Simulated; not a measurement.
# Ir2K2F8Pb, a composed functional: a self-consistent calculation at fixed positions

Program: an electronic-structure code (development build), plane waves with its own PAW datasets. The cell is a known structure type with other elements put in, at an estimated volume. It was generated, and needn't be a real material.

## Input

Lengths are in Å, energies in eV and positions fractional. Keys for the starting density, mixing and convergence are left out.

```yaml
crystal:
  lattice:
    - [5.623899, 0.0, 0.0]
    - [-2.81195, 4.870441, 0.0]
    - [-2.81195, 1.623477, 7.044906]
  atoms:
    - { symbol: Ir, position: [0.407, 0.593, 0.221] }
    - { symbol: Ir, position: [0.593, 0.407, 0.779] }
    - { symbol: K, position: [0.206, 0.794, 0.618] }
    - { symbol: K, position: [0.794, 0.206, 0.382] }
    - { symbol: F, position: [0.33, 0.67, 0.99] }
    - { symbol: F, position: [0.67, 0.33, 0.01] }
    - { symbol: Pb, position: [0.0, 0.0, 0.0] }
    - { symbol: F, position: [0.277, 0.723, 0.293] }
    - { symbol: F, position: [0.277, 0.261, 0.293] }
    - { symbol: F, position: [0.739, 0.723, 0.293] }
    - { symbol: F, position: [0.723, 0.277, 0.707] }
    - { symbol: F, position: [0.261, 0.277, 0.707] }
    - { symbol: F, position: [0.723, 0.739, 0.707] }
kpoints:
  mp_grid: { grid: [4, 4, 3], shift: [0.0, 0.0, 0.5] }
magnetization:
  spin_polarized: false
scf:
  occupations: { method: fermi_dirac, width: 0.0513 }
  lower_state_search: "off"
hamiltonian:
  pseudopotentials: { kind: paw }
  xc: { exchange: r2scan, correlation: pbe }
basis:
  ecutwfc: 500
```

## Result

- Free energy: -45339.1997 eV per cell, -3487.6307 eV per atom (its zero depends on the PAW datasets)
- Energy extrapolated to zero smearing: -45339.1420 eV per cell
- Valence electrons: 122
- k-points at the start of the run: 17
- Spin: not polarised

Electrons near each atom are the smooth valence density's integral over a sphere (radii in Å: Ir 1.40, K 1.40, F 0.96, Pb 1.40). The spheres may overlap, only waves up to 11 Å⁻¹ are summed, and the values aren't ionic charges.

| Atom | Electrons |
|---|---|
| Ir 1 | 20.66 |
| Ir 2 | 20.66 |
| K 3 | 7.85 |
| K 4 | 7.85 |
| F 5 | 7.09 |
| F 6 | 7.09 |
| Pb 7 | 12.02 |
| F 8 | 7.18 |
| F 9 | 7.18 |
| F 10 | 7.18 |
| F 11 | 7.18 |
| F 12 | 7.18 |
| F 13 | 7.18 |

Long-wave Fourier components of the smooth valence density, as its integral over the cell times exp(-iG·r), in electrons:

| h k l | d, Å | Re | Im |
|---|---|---|---|
| 0 0 1 | 7.045 | 9.02 | 0.00 |
| 0 1 0 | 4.746 | -19.2 | 0.00 |
| 1 0 0 | 4.746 | -19.2 | 0.00 |
| 1 -1 -1 | 4.746 | -19.2 | 0.00 |
| 0 1 1 | 4.423 | 15.6 | 0.00 |
| 1 0 -1 | 4.423 | 15.6 | 0.00 |
| 1 -1 0 | 4.423 | 15.6 | 0.00 |
| 1 0 1 | 3.581 | -16.2 | 0.00 |
| 1 -1 -2 | 3.581 | -16.2 | 0.00 |
| 0 1 -1 | 3.581 | -16.2 | 0.00 |
| 0 0 2 | 3.522 | -29.1 | 0.00 |
| 1 0 -2 | 3.192 | 30.0 | 0.00 |
| 0 1 2 | 3.192 | 30.0 | 0.00 |
| 1 -1 1 | 3.192 | 30.0 | 0.00 |

This state isn't known to be the ground state.
